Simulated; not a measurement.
# LaAs, a composed functional: a self-consistent calculation at fixed positions

Program: an electronic-structure code (development build), plane waves with its own PAW datasets. The system is an isolated atom, molecule or cluster in a periodic box.

## Input

Lengths are in Å, energies in eV and positions fractional. Keys for the starting density, mixing and convergence are left out.

```yaml
crystal:
  lattice:
    - [13.913613, 0.0, 0.0]
    - [0.0, 13.269541, 0.0]
    - [0.0, 0.0, 10.096067]
  atoms:
    - { symbol: La, position: [0.993691, 0.691914, 0.179974] }
    - { symbol: As, position: [0.206899, 0.852584, 0.235677] }
kpoints:
  mp_grid: { grid: [1, 1, 1], shift: [0.0, 0.0, 0.0] }
magnetization:
  spin_polarized: false
scf:
  occupations: { method: fermi_dirac }
  lower_state_search: "off"
hamiltonian:
  pseudopotentials: { kind: paw }
  xc: { exchange: r2scan, correlation: pbe }
basis:
  ecutwfc: 500
```

## Result

- Free energy: -11120.8867 eV per cell, -5560.4433 eV per atom (its zero depends on the PAW datasets)
- Energy extrapolated to zero smearing: -11120.7375 eV per cell
- Valence electrons: 26
- k-points at the start of the run: 1
- Spin: not polarised

Electrons near each atom are the smooth valence density's integral over a sphere (radii in Å: La 1.40, As 1.40). The spheres may overlap, only waves up to 11 Å⁻¹ are summed, and the values aren't ionic charges.

| Atom | Electrons |
|---|---|
| La 1 | 8.16 |
| As 2 | 13.55 |

Long-wave Fourier components of the smooth valence density, as its integral over the cell times exp(-iG·r), in electrons:

| h k l | d, Å | Re | Im |
|---|---|---|---|
| 1 0 0 | 13.914 | 14.0 | -14.3 |
| 0 1 0 | 13.270 | 5.59 | 21.3 |
| 0 0 1 | 10.096 | 5.36 | -23.2 |
| 1 1 0 | 9.603 | 10.3 | 3.21 |
| 1 -1 0 | 9.603 | -12.0 | -20.6 |
| 1 0 1 | 8.171 | -9.43 | -13.0 |
| 1 0 -1 | 8.171 | 17.7 | 10.9 |
| 0 1 1 | 8.035 | 18.4 | -1.16 |
| 0 1 -1 | 8.035 | -19.6 | 10.3 |
| 1 1 1 | 6.958 | 1.74 | -7.44 |
| 1 1 -1 | 6.958 | -2.28 | 13.0 |
| 1 -1 1 | 6.958 | -20.3 | 6.48 |
| 1 -1 -1 | 6.958 | 16.4 | -15.5 |
| 2 0 0 | 6.957 | -3.57 | -6.78 |

This state isn't known to be the ground state.
